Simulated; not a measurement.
# Li4Ru4B4Hg4Ge2Se8, r2SCAN: a self-consistent calculation at fixed positions

Program: an electronic-structure code (development build), plane waves with its own PAW datasets. The cell is a stack of two films. It was generated, and needn't be a real material.

## Input

Lengths are in Å, energies in eV and positions fractional. Keys for the starting density, mixing and convergence are left out.

```yaml
crystal:
  lattice:
    - [5.519241, 0.000614, 3.5e-05]
    - [2.240533, -5.983543, 0.000435]
    - [0.0001, -0.001093, 15.557785]
  atoms:
    - { symbol: Li, position: [0.228116, 0.20207, 0.092996] }
    - { symbol: Li, position: [0.986255, 0.88986, 0.230085] }
    - { symbol: Li, position: [0.740882, 0.200589, 0.09246] }
    - { symbol: Li, position: [0.24189, 0.699988, 0.093892] }
    - { symbol: Ru, position: [0.602517, 0.806268, 0.158663], spin: 2.0 }
    - { symbol: Ru, position: [0.731234, 0.386308, 0.232203], spin: -2.0 }
    - { symbol: Ru, position: [0.872824, 0.591798, 0.028588], spin: 2.0 }
    - { symbol: Ru, position: [0.228881, 0.405349, 0.224558], spin: -2.0 }
    - { symbol: B, position: [0.404065, 0.66506, 0.244413] }
    - { symbol: B, position: [0.937562, 0.524306, 0.147905] }
    - { symbol: B, position: [0.562874, 0.126674, 0.216479] }
    - { symbol: B, position: [0.527067, 0.876644, 0.038432] }
    - { symbol: Hg, position: [0.973628, 0.401457, 0.508318] }
    - { symbol: Hg, position: [0.767573, 0.80162, 0.848027] }
    - { symbol: Hg, position: [0.685537, 0.993168, 0.59472] }
    - { symbol: Hg, position: [0.471136, 0.39888, 0.935804] }
    - { symbol: Ge, position: [0.566507, 0.19299, 0.334124] }
    - { symbol: Ge, position: [0.373534, 0.598284, 0.680108] }
    - { symbol: Se, position: [0.454979, 0.906642, 0.315766] }
    - { symbol: Se, position: [0.250314, 0.306607, 0.657279] }
    - { symbol: Se, position: [0.511126, 0.703075, 0.542962] }
    - { symbol: Se, position: [0.314609, 0.10055, 0.884729] }
    - { symbol: Se, position: [0.904173, 0.061694, 0.445833] }
    - { symbol: Se, position: [0.69871, 0.468706, 0.788399] }
    - { symbol: Se, position: [0.22909, 0.508028, 0.377349] }
    - { symbol: Se, position: [0.014431, 0.910489, 0.721867] }
kpoints:
  mp_grid: { grid: [4, 3, 2], shift: [0.5, 0.5, 0.5] }
magnetization:
  spin_polarized: true
scf:
  occupations: { method: fermi_dirac }
hamiltonian:
  pseudopotentials: { kind: paw }
  xc: r2scan
basis:
  ecutwfc: 500
```

## Result

- Free energy: -132747.3617 eV per cell, -5105.6678 eV per atom (its zero depends on the PAW datasets)
- Energy extrapolated to zero smearing: -132747.2394 eV per cell
- Valence electrons: 324
- k-points at the start of the run: 12
- Spin: collinear

Electrons near each atom are the smooth valence density's integral over a sphere (radii in Å: Li 1.40, Ru 1.40, B 1.15, Hg 1.40, Ge 1.40, Se 1.40). The spheres may overlap, only waves up to 11 Å⁻¹ are summed, and the values aren't ionic charges. The spin moments are the program's own, from other spheres that don't overlap.

| Atom | Electrons | Spin moment, μB |
|---|---|---|
| Li 1 | 2.98 | -0.01 |
| Li 2 | 2.84 | 0.00 |
| Li 3 | 2.77 | 0.00 |
| Li 4 | 2.93 | 0.00 |
| Ru 5 | 15.77 | 0.01 |
| Ru 6 | 15.54 | -0.25 |
| Ru 7 | 15.29 | -0.03 |
| Ru 8 | 15.69 | -0.14 |
| B 9 | 3.09 | 0.01 |
| B 10 | 3.58 | 0.01 |
| B 11 | 3.30 | 0.01 |
| B 12 | 2.77 | 0.00 |
| Hg 13 | 18.62 | 0.00 |
| Hg 14 | 18.65 | 0.00 |
| Hg 15 | 18.67 | 0.00 |
| Hg 16 | 18.60 | 0.00 |
| Ge 17 | 13.93 | 0.00 |
| Ge 18 | 13.22 | 0.00 |
| Se 19 | 15.47 | 0.00 |
| Se 20 | 15.12 | 0.00 |
| Se 21 | 15.09 | 0.00 |
| Se 22 | 14.93 | -0.01 |
| Se 23 | 15.06 | -0.01 |
| Se 24 | 15.10 | 0.00 |
| Se 25 | 15.14 | -0.01 |
| Se 26 | 15.09 | 0.00 |

Long-wave Fourier components of the smooth valence density, as its integral over the cell times exp(-iG·r), in electrons:

| h k l | d, Å | Re | Im |
|---|---|---|---|
| 0 0 1 | 15.558 | -21.6 | 0.67 |
| 0 0 2 | 7.779 | -23.0 | 3.78 |
| 0 1 0 | 5.984 | -26.4 | -2.47 |
| 0 1 1 | 5.585 | -29.7 | 20.6 |
| 0 1 -1 | 5.585 | -0.76 | 2.45 |
| 0 0 3 | 5.186 | -7.19 | 32.6 |
| 1 0 0 | 5.169 | -36.7 | 21.1 |
| 1 0 -1 | 4.905 | -10.7 | -1.33 |
| 1 0 1 | 4.905 | -17.8 | 19.4 |
| 1 1 0 | 4.840 | -30.7 | 13.7 |
| 0 1 2 | 4.743 | 15.5 | 4.76 |
| 0 1 -2 | 4.743 | -22.1 | -10.2 |
| 1 1 1 | 4.622 | -21.3 | 5.03 |
| 1 1 -1 | 4.622 | -16.6 | -17.0 |

This state isn't known to be the ground state.
